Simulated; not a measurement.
# Na6P2Se8, a composed functional: a self-consistent calculation at fixed positions

Program: an electronic-structure code (development build), plane waves with its own PAW datasets. The cell is a known structure type with other elements put in, at an estimated volume. It was generated, and needn't be a real material.

## Input

Lengths are in Å, energies in eV and positions fractional. Keys for the starting density, mixing and convergence are left out.

```yaml
crystal:
  lattice:
    - [7.13525, 0.0, 0.0]
    - [0.0, 7.13525, 0.0]
    - [0.0, 0.0, 7.262909]
  atoms:
    - { symbol: Na, position: [0.0, 0.5, 0.4281] }
    - { symbol: Na, position: [0.5, 0.0, 0.5719] }
    - { symbol: Na, position: [0.5, 0.0, 0.0719] }
    - { symbol: Na, position: [0.0, 0.5, 0.9281] }
    - { symbol: Na, position: [0.0, 0.0, 0.0] }
    - { symbol: Na, position: [0.5, 0.5, 0.5] }
    - { symbol: P, position: [0.0, 0.0, 0.5] }
    - { symbol: P, position: [0.5, 0.5, 0.0] }
    - { symbol: Se, position: [0.31409, 0.34547, 0.16605] }
    - { symbol: Se, position: [0.34547, 0.68591, 0.83395] }
    - { symbol: Se, position: [0.68591, 0.65453, 0.16605] }
    - { symbol: Se, position: [0.65453, 0.31409, 0.83395] }
    - { symbol: Se, position: [0.81409, 0.15453, 0.33395] }
    - { symbol: Se, position: [0.84547, 0.81409, 0.66605] }
    - { symbol: Se, position: [0.18591, 0.84547, 0.33395] }
    - { symbol: Se, position: [0.15453, 0.18591, 0.66605] }
kpoints:
  mp_grid: { grid: [3, 3, 3], shift: [0.5, 0.5, 0.0] }
magnetization:
  spin_polarized: false
scf:
  occupations: { method: gaussian, width: 0.0298 }
  lower_state_search: "off"
hamiltonian:
  pseudopotentials: { kind: paw }
  xc: { exchange: r2scan, correlation: pbe }
basis:
  ecutwfc: 500
```

## Result

- Free energy: -54285.6775 eV per cell, -3392.8548 eV per atom (its zero depends on the PAW datasets)
- Energy extrapolated to zero smearing: -54285.6775 eV per cell
- Valence electrons: 192
- k-points at the start of the run: 6
- Spin: not polarised

Electrons near each atom are the smooth valence density's integral over a sphere (radii in Å: Na 1.40, P 1.39, Se 1.40). The spheres may overlap, only waves up to 11 Å⁻¹ are summed, and the values aren't ionic charges.

| Atom | Electrons |
|---|---|
| Na 1 | 8.24 |
| Na 2 | 8.24 |
| Na 3 | 8.24 |
| Na 4 | 8.24 |
| Na 5 | 8.19 |
| Na 6 | 8.19 |
| P 7 | 5.65 |
| P 8 | 5.65 |
| Se 9 | 15.29 |
| Se 10 | 15.29 |
| Se 11 | 15.29 |
| Se 12 | 15.29 |
| Se 13 | 15.29 |
| Se 14 | 15.29 |
| Se 15 | 15.29 |
| Se 16 | 15.29 |

Long-wave Fourier components of the smooth valence density, as the integral over the cell of the density times exp(-iG·r), in electrons:

| h k l | d, Å | Re | Im |
|---|---|---|---|
| 0 1 1 | 5.090 | -17.8 | 0.00 |
| 0 1 -1 | 5.090 | -17.8 | 0.00 |
| 1 0 1 | 5.090 | -17.8 | 0.00 |
| 1 0 -1 | 5.090 | -17.8 | 0.00 |
| 1 1 0 | 5.045 | 15.5 | 0.00 |
| 1 -1 0 | 5.045 | 15.5 | 0.00 |
| 0 0 2 | 3.631 | -11.7 | 0.00 |
| 0 2 0 | 3.568 | -4.10 | 0.00 |
| 2 0 0 | 3.568 | -4.10 | 0.00 |
| 0 1 2 | 3.236 | 0.00 | -14.7 |
| 0 1 -2 | 3.236 | 0.00 | 14.7 |
| 1 0 2 | 3.236 | 0.00 | 14.7 |
| 1 0 -2 | 3.236 | 0.00 | -14.7 |
| 0 2 1 | 3.202 | 0.00 | -13.1 |

This state isn't known to be the ground state.
